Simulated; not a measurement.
# Ga2, PBE with spin-orbit coupling: a self-consistent calculation at fixed positions

Program: an electronic-structure code (development build), plane waves with its own PAW datasets. The cell is a known structure type with other elements put in, then strained and with its atoms displaced. It was generated, and needn't be a real material.

## Input

Lengths are in Å, energies in eV and positions fractional. Keys for the starting density, mixing and convergence are left out.

```yaml
crystal:
  lattice:
    - [1.698811, 2.858685, 0.095864]
    - [-1.809608, 2.922654, 0.077006]
    - [0.030636, 0.162136, 5.272719]
  atoms:
    - { symbol: Ga, position: [0.266481, 0.275626, 0.239223] }
    - { symbol: Ga, position: [0.573189, 0.666975, 0.758564] }
kpoints:
  mp_grid: { grid: [6, 6, 4], shift: [0.0, 0.0, 0.0] }
magnetization:
  noncollinear: true
  spin_orbit: true
scf:
  occupations: { method: fermi_dirac, width: 0.0181 }
hamiltonian:
  pseudopotentials: { kind: paw_fr }
  xc: pbe
basis:
  ecutwfc: 420
```

## Result

- Free energy: -7565.6590 eV per cell, -3782.8295 eV per atom (its zero depends on the PAW datasets)
- Energy extrapolated to zero smearing: -7565.6581 eV per cell
- Valence electrons: 26
- k-points at the start of the run: 76
- Spin: spinor wavefunctions, with every site's spin moment under 0.01 μB

Electrons near each atom are the smooth valence density's integral over a sphere (radii in Å: Ga 1.40). The spheres may overlap, only waves up to 11 Å⁻¹ are summed, and the values aren't ionic charges.

| Atom | Electrons |
|---|---|
| Ga 1 | 11.56 |
| Ga 2 | 11.56 |

Long-wave Fourier components of the smooth valence density, as its integral over the cell times exp(-iG·r), in electrons:

| h k l | d, Å | Re | Im |
|---|---|---|---|
| 0 0 1 | 5.265 | 1.37 | 0.01 |
| 0 1 0 | 3.048 | -5.99 | -1.09 |
| 1 0 0 | 2.947 | -8.94 | -4.92 |
| 1 1 0 | 2.885 | -7.97 | -6.50 |
| 0 1 1 | 2.662 | -15.9 | -3.01 |
| 0 0 2 | 2.633 | -16.6 | -0.23 |
| 1 0 1 | 2.619 | -12.4 | -6.96 |
| 0 1 -1 | 2.614 | 15.1 | 2.64 |
| 1 1 1 | 2.598 | 9.91 | 8.20 |
| 1 0 -1 | 2.527 | 11.2 | 6.10 |
| 1 1 -1 | 2.468 | -10.6 | -8.50 |
| 0 1 2 | 2.013 | 3.01 | 0.59 |
| 1 1 2 | 2.006 | 7.24 | 6.07 |
| 1 0 2 | 2.006 | 5.67 | 3.23 |

This state isn't known to be the ground state.
